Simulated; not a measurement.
# In2ZnTe4, r2SCAN: a self-consistent calculation at fixed positions

Program: an electronic-structure code (development build), plane waves with its own PAW datasets. The cell is strained, with displaced atoms. It was generated, and needn't be a real material.

## Input

Lengths are in Å, energies in eV and positions fractional. Keys for the starting density, mixing and convergence are left out.

```yaml
crystal:
  lattice:
    - [0.003146, 6.141802, -0.053838]
    - [6.326887, 0.003146, 0.007198]
    - [3.157821, 3.126294, -6.36522]
  atoms:
    - { symbol: In, position: [0.524638, 0.500471, 0.992396] }
    - { symbol: In, position: [0.759855, 0.248175, 0.495347] }
    - { symbol: Zn, position: [0.010857, 0.011444, 0.99826] }
    - { symbol: Te, position: [0.385342, 0.358081, 0.738949] }
    - { symbol: Te, position: [0.614634, 0.10708, 0.248656] }
    - { symbol: Te, position: [0.897442, 0.873782, 0.732916] }
    - { symbol: Te, position: [0.133877, 0.629957, 0.24438] }
kpoints:
  mp_grid: { grid: [4, 3, 3], shift: [0.5, 0.5, 0.5] }
magnetization:
  spin_polarized: false
scf:
  occupations: { method: fermi_dirac }
  lower_state_search: "off"
hamiltonian:
  pseudopotentials: { kind: paw }
  xc: r2scan
basis:
  ecutwfc: 500
```

## Result

- Free energy: -42531.6766 eV per cell, -6075.9538 eV per atom (its zero depends on the PAW datasets)
- Energy extrapolated to zero smearing: -42531.6766 eV per cell
- Valence electrons: 102
- k-points at the start of the run: 18
- Spin: not polarised

Electrons near each atom are the smooth valence density's integral over a sphere (radii in Å: In 1.40, Zn 1.40, Te 1.40). The spheres may overlap, only waves up to 11 Å⁻¹ are summed, and the values aren't ionic charges.

| Atom | Electrons |
|---|---|
| In 1 | 11.48 |
| In 2 | 11.54 |
| Zn 3 | 11.13 |
| Te 4 | 14.22 |
| Te 5 | 14.17 |
| Te 6 | 14.17 |
| Te 7 | 14.16 |

Long-wave Fourier components of the smooth valence density, as the integral over the cell of the density times exp(-iG·r), in electrons:

| h k l | d, Å | Re | Im |
|---|---|---|---|
| 0 0 1 | 6.341 | 8.96 | 0.24 |
| 0 1 0 | 5.667 | 2.23 | -10.9 |
| 0 1 1 | 5.656 | 1.07 | 9.19 |
| 1 0 1 | 5.565 | -1.00 | -8.87 |
| 1 0 0 | 5.490 | 0.15 | 9.54 |
| 1 1 1 | 4.409 | 9.44 | -1.55 |
| 1 -1 0 | 4.404 | 9.37 | -3.70 |
| 1 -1 1 | 3.641 | 28.5 | 42.5 |
| 1 1 2 | 3.638 | 31.4 | -44.8 |
| 1 1 0 | 3.602 | 26.3 | 40.1 |
| 1 -1 -1 | 3.594 | 19.7 | -45.3 |
| 0 1 -1 | 3.519 | -1.59 | 8.29 |
| 0 1 2 | 3.511 | 0.39 | -10.2 |
| 1 0 2 | 3.511 | 1.14 | 8.98 |

This state isn't known to be the ground state.
